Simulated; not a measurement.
# Eu2Nb2N6Sb4Se4Mn4, PBE: a self-consistent calculation at fixed positions

Program: an electronic-structure code (development build), plane waves with its own PAW datasets. The cell is a stack of two films. It was generated, and needn't be a real material.

## Input

Lengths are in Å, energies in eV and positions fractional. Keys for the starting density, mixing and convergence are left out.

```yaml
crystal:
  lattice:
    - [5.273808, -0.01649, -0.040862]
    - [2.615735, 4.485999, 0.01495]
    - [-0.148221, 0.147844, 18.602192]
  atoms:
    - { symbol: Eu, position: [0.375658, 0.228285, 0.038539], spin: 7.0 }
    - { symbol: Eu, position: [0.733562, 0.550866, 0.195501], spin: 7.0 }
    - { symbol: Nb, position: [0.377741, 0.23049, 0.269621], spin: -1.0 }
    - { symbol: Nb, position: [0.060643, 0.879671, 0.115477], spin: -1.0 }
    - { symbol: "N", position: [0.950519, 0.703468, 0.039397] }
    - { symbol: "N", position: [0.191438, 0.112627, 0.193601] }
    - { symbol: "N", position: [0.891954, 0.238509, 0.028256] }
    - { symbol: "N", position: [0.413695, 0.765755, 0.041303] }
    - { symbol: "N", position: [0.253536, 0.58106, 0.201726] }
    - { symbol: "N", position: [0.717564, 0.032203, 0.189723] }
    - { symbol: Sb, position: [0.507479, 0.53852, 0.422716] }
    - { symbol: Sb, position: [0.853249, 0.837163, 0.597931] }
    - { symbol: Sb, position: [0.174372, 0.219885, 0.759002] }
    - { symbol: Sb, position: [0.501075, 0.522447, 0.91376] }
    - { symbol: Se, position: [0.869979, 0.847238, 0.480104] }
    - { symbol: Se, position: [0.166085, 0.196131, 0.631748] }
    - { symbol: Se, position: [0.551692, 0.527782, 0.782491] }
    - { symbol: Se, position: [0.856323, 0.845691, 0.952977] }
    - { symbol: Mn, position: [0.893391, 0.892857, 0.343022], spin: 4.5 }
    - { symbol: Mn, position: [0.202314, 0.161059, 0.507301], spin: -4.5 }
    - { symbol: Mn, position: [0.530139, 0.524047, 0.670887], spin: 4.5 }
    - { symbol: Mn, position: [0.873232, 0.859509, 0.844698], spin: -4.5 }
kpoints:
  mp_grid: { grid: [4, 4, 1], shift: [0.5, 0.5, 0.0] }
magnetization:
  spin_polarized: true
scf:
  occupations: { method: fermi_dirac, width: 0.0672 }
hamiltonian:
  pseudopotentials: { kind: paw }
  xc: pbe
basis:
  ecutwfc: 420
```

## Result

- Free energy: -92338.1891 eV per cell, -4197.1904 eV per atom (its zero depends on the PAW datasets)
- Energy extrapolated to zero smearing: -92338.0570 eV per cell
- Valence electrons: 274
- k-points at the start of the run: 8
- Spin: collinear

Electrons near each atom are the smooth valence density's integral over a sphere (radii in Å: Eu 1.40, Nb 1.40, N 1.02, Sb 1.40, Se 1.40, Mn 1.40). The spheres may overlap, only waves up to 11 Å⁻¹ are summed, and the values aren't ionic charges. The spin moments are the program's own, from other spheres that don't overlap.

| Atom | Electrons | Spin moment, μB |
|---|---|---|
| Eu 1 | 14.91 | 6.20 |
| Eu 2 | 14.83 | 6.26 |
| Nb 3 | 11.55 | -0.04 |
| Nb 4 | 11.82 | 0.01 |
| N 5 | 5.12 | -0.11 |
| N 6 | 4.81 | -0.09 |
| N 7 | 4.51 | -0.22 |
| N 8 | 4.61 | -0.27 |
| N 9 | 4.80 | -0.06 |
| N 10 | 4.72 | -0.07 |
| Sb 11 | 12.94 | 0.05 |
| Sb 12 | 13.29 | -0.02 |
| Sb 13 | 13.09 | 0.03 |
| Sb 14 | 13.05 | 0.02 |
| Se 15 | 15.30 | -0.01 |
| Se 16 | 15.25 | 0.00 |
| Se 17 | 15.40 | -0.02 |
| Se 18 | 15.96 | 0.01 |
| Mn 19 | 13.89 | 3.96 |
| Mn 20 | 13.92 | -3.81 |
| Mn 21 | 14.32 | 3.29 |
| Mn 22 | 14.43 | -3.02 |

Long-wave Fourier components of the smooth valence density, as its integral over the cell times exp(-iG·r), in electrons:

| h k l | d, Å | Re | Im |
|---|---|---|---|
| 0 0 1 | 18.599 | 7.87 | 9.14 |
| 0 0 2 | 9.299 | 6.27 | -13.3 |
| 0 0 3 | 6.200 | -6.91 | 1.19 |
| 0 0 4 | 4.650 | 13.0 | 11.1 |
| 1 0 0 | 4.563 | 6.22 | 10.9 |
| 1 1 0 | 4.533 | 2.39 | 23.8 |
| 0 1 0 | 4.494 | 4.78 | 14.2 |
| 1 0 -1 | 4.454 | -11.9 | 12.0 |
| 1 0 1 | 4.410 | -7.06 | 0.55 |
| 1 1 -1 | 4.410 | -7.69 | 6.32 |
| 1 1 1 | 4.399 | 26.0 | 16.9 |
| 0 1 1 | 4.384 | -4.30 | -5.48 |
| 0 1 -1 | 4.352 | -12.5 | 20.9 |
| 1 0 -2 | 4.132 | 43.6 | 11.9 |

A later search on this cell and these settings reached a state 5.1 meV per atom lower, so the state above isn't the ground state.
